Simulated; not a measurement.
# RbHgN3O6, a composed functional: a self-consistent calculation at fixed positions

Program: an electronic-structure code (development build), plane waves with its own PAW datasets. The cell is a known structure type with other elements put in, at an estimated volume, with no exact symmetry. It was generated, and needn't be a real material.

## Input

Lengths are in Å, energies in eV and positions fractional. Keys for the starting density, mixing and convergence are left out.

```yaml
crystal:
  lattice:
    - [5.47707577, 0.01618406, 0.00490212]
    - [0.01618406, 5.45948361, -0.00786256]
    - [0.00490212, -0.00786256, 5.47510181]
  atoms:
    - { symbol: Rb, position: [0.992566, 0.00311, 0.99992] }
    - { symbol: Hg, position: [0.49711, 0.501834, 0.499989] }
    - { symbol: "N", position: [0.998367, 0.498947, 0.499548] }
    - { symbol: "N", position: [0.501874, 0.997814, 0.498699] }
    - { symbol: "N", position: [0.501224, 0.50217, 0.003561] }
    - { symbol: O, position: [0.004421, 0.237443, 0.493727] }
    - { symbol: O, position: [0.005924, 0.757341, 0.504387] }
    - { symbol: O, position: [0.511087, 0.994167, 0.23968] }
    - { symbol: O, position: [0.500513, 0.003643, 0.767894] }
    - { symbol: O, position: [0.237852, 0.499218, 0.003709] }
    - { symbol: O, position: [0.76233, 0.499818, 0.000148] }
kpoints:
  mp_grid: { grid: [4, 4, 4], shift: [0.0, 0.0, 0.0] }
magnetization:
  spin_polarized: false
scf:
  occupations: { method: cold, width: 0.0766 }
  lower_state_search: "off"
hamiltonian:
  pseudopotentials: { kind: paw }
  xc: { exchange: { rpbe: 0.68, slater: 0.32 }, correlation: vwn5 }
basis:
  ecutwfc: 420
```

## Result

- Free energy: -21621.3356 eV per cell, -1965.5760 eV per atom (its zero depends on the PAW datasets)
- Energy extrapolated to zero smearing: -21621.3355 eV per cell
- Valence electrons: 80
- k-points at the start of the run: 36
- Spin: not polarised

Electrons near each atom are the smooth valence density's integral over a sphere (radii in Å: Rb 1.40, Hg 1.40, N 1.02, O 0.95). The spheres may overlap, only waves up to 11 Å⁻¹ are summed, and the values aren't ionic charges.

| Atom | Electrons |
|---|---|
| Rb 1 | 7.47 |
| Hg 2 | 18.48 |
| N 3 | 4.98 |
| N 4 | 4.89 |
| N 5 | 4.92 |
| O 6 | 5.52 |
| O 7 | 5.54 |
| O 8 | 5.54 |
| O 9 | 5.47 |
| O 10 | 5.51 |
| O 11 | 5.52 |

Long-wave Fourier components of the smooth valence density, as its integral over the cell times exp(-iG·r), in electrons:

| h k l | d, Å | Re | Im |
|---|---|---|---|
| 1 0 0 | 5.477 | -13.7 | 0.18 |
| 0 0 1 | 5.475 | -13.5 | -0.34 |
| 0 1 0 | 5.459 | -13.8 | 0.20 |
| 1 1 0 | 3.878 | 6.68 | 0.32 |
| 1 0 1 | 3.876 | 6.93 | 0.85 |
| 0 1 -1 | 3.872 | 7.09 | -0.47 |
| 1 0 -1 | 3.869 | 6.48 | 0.77 |
| 0 1 1 | 3.860 | 6.99 | -0.11 |
| 1 -1 0 | 3.855 | 6.59 | 1.28 |
| 1 1 -1 | 3.166 | -0.89 | 0.12 |
| 1 1 1 | 3.163 | -1.23 | 0.07 |
| 1 -1 1 | 3.157 | 0.01 | -0.11 |
| 1 -1 -1 | 3.147 | -1.92 | 0.03 |
| 2 0 0 | 2.739 | 31.6 | -0.34 |

This state isn't known to be the ground state.
